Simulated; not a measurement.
# In2Sb4S8Br2, a composed functional: a self-consistent calculation at fixed positions

Program: an electronic-structure code (development build), plane waves with its own PAW datasets. The cell matches entry 4001460 of the Crystallography Open Database, at 1.009 times its volume per atom.

## Input

Lengths are in Å, energies in eV and positions fractional. Keys for the starting density, mixing and convergence are left out.

```yaml
crystal:
  lattice:
    - [0.0, 3.878513, 0.0]
    - [10.118535, -1.939256, 0.0]
    - [-4.425637, 1.939256, -10.215533]
  atoms:
    - { symbol: In, position: [0.33668, 0.10714, 0.43378] }
    - { symbol: In, position: [0.66332, 0.89286, 0.56622] }
    - { symbol: Sb, position: [0.04659, 0.31008, 0.2169] }
    - { symbol: Sb, position: [0.95341, 0.68992, 0.7831] }
    - { symbol: Sb, position: [0.70494, 0.31292, 0.90304] }
    - { symbol: Sb, position: [0.29506, 0.68708, 0.09696] }
    - { symbol: S, position: [0.2123, 0.0764, 0.6518] }
    - { symbol: S, position: [0.7877, 0.9236, 0.3482] }
    - { symbol: S, position: [0.3195, 0.5075, 0.8685] }
    - { symbol: S, position: [0.6805, 0.4925, 0.1315] }
    - { symbol: S, position: [0.1013, 0.1779, 0.9753] }
    - { symbol: S, position: [0.8987, 0.8221, 0.0247] }
    - { symbol: S, position: [0.4634, 0.139, 0.2122] }
    - { symbol: S, position: [0.5366, 0.861, 0.7878] }
    - { symbol: Br, position: [0.89602, 0.32676, 0.53472] }
    - { symbol: Br, position: [0.10398, 0.67324, 0.46528] }
kpoints:
  mp_grid: { grid: [5, 2, 2], shift: [0.0, 0.5, 0.0] }
magnetization:
  spin_polarized: false
scf:
  occupations: { method: fermi_dirac, width: 0.0712 }
  lower_state_search: "off"
hamiltonian:
  pseudopotentials: { kind: paw }
  xc: { exchange: r2scan, correlation: pbesol }
basis:
  ecutwfc: 500
```

## Result

- Free energy: -50151.1032 eV per cell, -3134.4440 eV per atom (its zero depends on the PAW datasets)
- Energy extrapolated to zero smearing: -50151.1032 eV per cell
- Valence electrons: 148
- k-points at the start of the run: 10
- Spin: not polarised

Electrons near each atom are the smooth valence density's integral over a sphere (radii in Å: In 1.40, Sb 1.40, S 1.32, Br 1.40). The spheres may overlap, only waves up to 11 Å⁻¹ are summed, and the values aren't ionic charges.

| Atom | Electrons |
|---|---|
| In 1 | 11.33 |
| In 2 | 11.33 |
| Sb 3 | 12.89 |
| Sb 4 | 12.89 |
| Sb 5 | 12.86 |
| Sb 6 | 12.86 |
| S 7 | 5.37 |
| S 8 | 5.37 |
| S 9 | 5.34 |
| S 10 | 5.34 |
| S 11 | 5.33 |
| S 12 | 5.33 |
| S 13 | 5.33 |
| S 14 | 5.33 |
| Br 15 | 6.12 |
| Br 16 | 6.12 |

Long-wave Fourier components of the smooth valence density, as its integral over the cell times exp(-iG·r), in electrons:

| h k l | d, Å | Re | Im |
|---|---|---|---|
| 0 0 1 | 10.216 | 8.65 | 0.00 |
| 0 1 0 | 9.285 | 2.65 | 0.00 |
| 0 1 -1 | 8.839 | -11.9 | 0.00 |
| 0 1 1 | 5.816 | -41.4 | 0.00 |
| 0 1 -2 | 5.491 | -4.20 | 0.00 |
| 0 0 2 | 5.108 | 6.54 | 0.00 |
| 0 2 -1 | 5.050 | -14.0 | 0.00 |
| 0 2 0 | 4.642 | -27.1 | 0.00 |
| 0 2 -2 | 4.419 | 0.82 | 0.00 |
| 0 1 2 | 3.872 | 19.0 | 0.00 |
| 1 -1 1 | 3.788 | 8.71 | 0.00 |
| 1 0 0 | 3.788 | 8.71 | 0.00 |
| 0 1 -3 | 3.709 | -18.5 | 0.00 |
| 0 2 1 | 3.708 | -19.5 | 0.00 |

This state isn't known to be the ground state.
